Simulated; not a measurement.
# Ag3Na2, a composed functional: a self-consistent calculation at fixed positions

Program: an electronic-structure code (development build), plane waves with its own PAW datasets. The cell is a crystal's, with a point defect. It was generated, and needn't be a real material.

## Input

Lengths are in Å, energies in eV and positions fractional. Keys for the starting density, mixing and convergence are left out.

```yaml
crystal:
  lattice:
    - [0.017329, 3.902882, 3.947208]
    - [3.96211, -0.003634, 3.968172]
    - [3.898871, 3.860605, 0.059606]
  atoms:
    - { symbol: Ag, position: [0.155493, 0.616263, 0.613729] }
    - { symbol: Ag, position: [0.596263, 0.639063, 0.144092] }
    - { symbol: Ag, position: [0.616922, 0.143153, 0.62903] }
    - { symbol: Na, position: [0.008277, 0.967956, 0.023565] }
    - { symbol: Na, position: [0.24356, 0.247415, 0.260382] }
kpoints:
  mp_grid: { grid: [4, 4, 4], shift: [0.5, 0.0, 0.0] }
magnetization:
  spin_polarized: false
scf:
  occupations: { method: methfessel_paxton, width: 0.0105 }
  lower_state_search: "off"
hamiltonian:
  pseudopotentials: { kind: paw }
  xc: { exchange: r2scan, correlation: pbe }
basis:
  ecutwfc: 500
```

## Result

- Free energy: -25787.0567 eV per cell, -5157.4113 eV per atom (its zero depends on the PAW datasets)
- Energy extrapolated to zero smearing: -25787.0567 eV per cell
- Valence electrons: 75
- k-points at the start of the run: 32
- Spin: not polarised

Electrons near each atom are the smooth valence density's integral over a sphere (radii in Å: Ag 1.40, Na 1.40). The spheres may overlap, only waves up to 11 Å⁻¹ are summed, and the values aren't ionic charges.

| Atom | Electrons |
|---|---|
| Ag 1 | 18.13 |
| Ag 2 | 18.12 |
| Ag 3 | 18.09 |
| Na 4 | 8.26 |
| Na 5 | 8.26 |

Long-wave Fourier components of the smooth valence density, as its integral over the cell times exp(-iG·r), in electrons:

| h k l | d, Å | Re | Im |
|---|---|---|---|
| 0 1 0 | 4.549 | -4.47 | 4.18 |
| 1 1 1 | 4.543 | -27.7 | -23.7 |
| 1 0 0 | 4.518 | -7.95 | -1.52 |
| 0 0 1 | 4.452 | -5.96 | 0.63 |
| 1 1 0 | 3.927 | 4.26 | 15.4 |
| 0 1 1 | 3.921 | 7.00 | 15.2 |
| 1 0 1 | 3.883 | 1.09 | 13.3 |
| 1 2 1 | 2.804 | 24.9 | 2.25 |
| 1 -1 0 | 2.776 | 0.93 | 2.65 |
| 2 1 1 | 2.775 | 24.9 | 4.29 |
| 0 1 -1 | 2.747 | 0.75 | 3.19 |
| 1 0 -1 | 2.747 | 1.92 | 1.76 |
| 1 1 2 | 2.743 | 24.5 | -0.92 |
| 2 2 1 | 2.383 | 10.3 | -15.3 |

This state isn't known to be the ground state.
